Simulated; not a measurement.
# Al4I2La4, PBE: a self-consistent calculation at fixed positions

Program: an electronic-structure code (development build), plane waves with its own PAW datasets. The cell matches entry 1535086 of the Crystallography Open Database, at 0.987 times its volume per atom.

## Input

Lengths are in Å, energies in eV and positions fractional. Keys for the starting density, mixing and convergence are left out.

```yaml
crystal:
  lattice:
    - [4.353338, 0.0, 0.0]
    - [-2.176669, 3.770101, 0.0]
    - [0.0, 0.0, 17.530653]
  atoms:
    - { symbol: Al, position: [0.6667, 0.3333, 0.006] }
    - { symbol: Al, position: [0.3334, 0.6667, 0.506] }
    - { symbol: Al, position: [0.6667, 0.3333, 0.494] }
    - { symbol: Al, position: [0.3333, 0.6666, 0.994] }
    - { symbol: I, position: [0.3333, 0.6667, 0.25] }
    - { symbol: I, position: [0.6666, 0.3333, 0.75] }
    - { symbol: La, position: [0.0, 0.0, 0.11982] }
    - { symbol: La, position: [0.0, 0.0, 0.61982] }
    - { symbol: La, position: [0.0, 0.0, 0.38018] }
    - { symbol: La, position: [0.0, 0.0, 0.88018] }
kpoints:
  mp_grid: { grid: [5, 5, 1], shift: [0.0, 0.0, 0.0] }
magnetization:
  spin_polarized: false
scf:
  occupations: { method: fermi_dirac }
  lower_state_search: "off"
hamiltonian:
  pseudopotentials: { kind: paw }
  xc: pbe
basis:
  ecutwfc: 420
```

## Result

- Free energy: -42184.1880 eV per cell, -4218.4188 eV per atom (its zero depends on the PAW datasets)
- Energy extrapolated to zero smearing: -42184.0925 eV per cell
- Valence electrons: 90
- k-points at the start of the run: 13
- Spin: not polarised

Electrons near each atom are the smooth valence density's integral over a sphere (radii in Å: Al 1.40, I 1.40, La 1.40). The spheres may overlap, only waves up to 11 Å⁻¹ are summed, and the values aren't ionic charges.

| Atom | Electrons |
|---|---|
| Al 1 | 2.27 |
| Al 2 | 2.27 |
| Al 3 | 2.27 |
| Al 4 | 2.27 |
| I 5 | 15.14 |
| I 6 | 15.14 |
| La 7 | 8.22 |
| La 8 | 8.22 |
| La 9 | 8.22 |
| La 10 | 8.22 |

Long-wave Fourier components of the smooth valence density, as its integral over the cell times exp(-iG·r), in electrons:

| h k l | d, Å | Re | Im |
|---|---|---|---|
| 0 0 2 | 8.765 | -18.7 | 0.00 |
| 0 0 4 | 4.383 | 5.71 | 0.00 |
| 1 0 0 | 3.770 | 7.86 | 0.00 |
| 1 -1 0 | 3.770 | 7.86 | 0.00 |
| 0 1 0 | 3.770 | 7.87 | 0.00 |
| 1 0 1 | 3.686 | -20.2 | -0.01 |
| 1 0 -1 | 3.686 | 20.2 | 0.01 |
| 1 -1 1 | 3.686 | 20.2 | 0.01 |
| 1 -1 -1 | 3.686 | -20.2 | -0.01 |
| 0 1 1 | 3.686 | 20.2 | 0.00 |
| 0 1 -1 | 3.686 | -20.2 | 0.00 |
| 1 0 2 | 3.463 | 10.9 | 0.00 |
| 1 0 -2 | 3.463 | 10.9 | 0.00 |
| 1 -1 2 | 3.463 | 10.9 | 0.00 |

This state isn't known to be the ground state.
